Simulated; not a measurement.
# CrO2H, a composed functional: a self-consistent calculation at fixed positions

Program: an electronic-structure code (development build), plane waves with its own PAW datasets. The cell is strained, with displaced atoms. It was generated, and needn't be a real material.

## Input

Lengths are in Å, energies in eV and positions fractional. Keys for the starting density, mixing and convergence are left out.

```yaml
crystal:
  lattice:
    - [2.967335, -0.061805, -0.012004]
    - [-1.537193, 2.580711, 0.053685]
    - [0.017614, -1.616988, 4.568266]
  atoms:
    - { symbol: Cr, position: [0.98388, 0.988935, 0.994196], spin: 3.0 }
    - { symbol: O, position: [0.618502, 0.236048, 0.817993], spin: 0.0 }
    - { symbol: O, position: [0.394934, 0.810965, 0.209476], spin: 0.0 }
    - { symbol: H, position: [0.486993, 0.976269, 0.461893], spin: 0.0 }
kpoints:
  mp_grid: { grid: [4, 5, 2], shift: [0, 0, 0] }
magnetization:
  spin_polarized: true
scf:
  occupations: { method: fermi_dirac }
hamiltonian:
  pseudopotentials: { kind: paw }
  xc:
    exchange: pbe
    correlation: pbe
    exx: { coeff: 0.425, omega: 0.168 }
basis:
  ecutwfc: 420
```

## Result

The hybrid ran on the mesh above. Its free energy and density were then corrected to a 7×7×4 mesh, by adding the change that a PBE run showed between the two meshes.

- Free energy: -4528.8066 eV per cell, -1132.2016 eV per atom (its zero depends on the PAW datasets)
- Valence electrons: 27
- k-points at the start of the run: 22
- Spin: collinear
- Total spin moment of the cell: about 3.0 μB

Electrons near each atom are the smooth valence density's integral over a sphere (radii in Å: Cr 1.40, O 0.95, H 0.66). The spheres may overlap, only waves up to 11 Å⁻¹ are summed, and the values aren't ionic charges. The spin moments are the program's own, from other spheres that don't overlap.

| Atom | Electrons | Spin moment, μB |
|---|---|---|
| Cr 1 | 14.59 | 2.36 |
| O 2 | 5.92 | 0.02 |
| O 3 | 5.92 | 0.00 |
| H 4 | 0.67 | 0.01 |

Long-wave Fourier components of the smooth valence density, as the integral over the cell of the density times exp(-iG·r), in electrons:

| h k l | d, Å | Re | Im |
|---|---|---|---|
| 0 0 1 | 4.598 | 14.3 | -0.03 |
| 1 -1 0 | 2.576 | 1.39 | -0.43 |
| 0 1 -1 | 2.488 | 1.11 | 0.69 |
| 1 0 0 | 2.482 | 1.66 | 1.07 |
| 1 -1 1 | 2.422 | 10.5 | 0.62 |
| 0 1 0 | 2.418 | 10.0 | 0.29 |
| 1 0 -1 | 2.356 | 10.7 | 0.59 |
| 0 0 2 | 2.299 | 2.27 | 1.68 |
| 1 -1 -1 | 2.106 | 1.95 | -1.18 |
| 1 0 1 | 2.045 | 1.59 | 1.76 |
| 0 1 -2 | 2.014 | 2.05 | -0.25 |
| 0 1 1 | 1.906 | 11.5 | -0.79 |
| 1 -1 2 | 1.873 | 11.4 | 0.14 |
| 1 0 -2 | 1.848 | 11.2 | 1.01 |

This state isn't known to be the ground state. The atoms' spin moments are those before the correction to the finer mesh. A hybrid can settle in a wrong state on a partly filled d or f shell, so these values are doubtful.
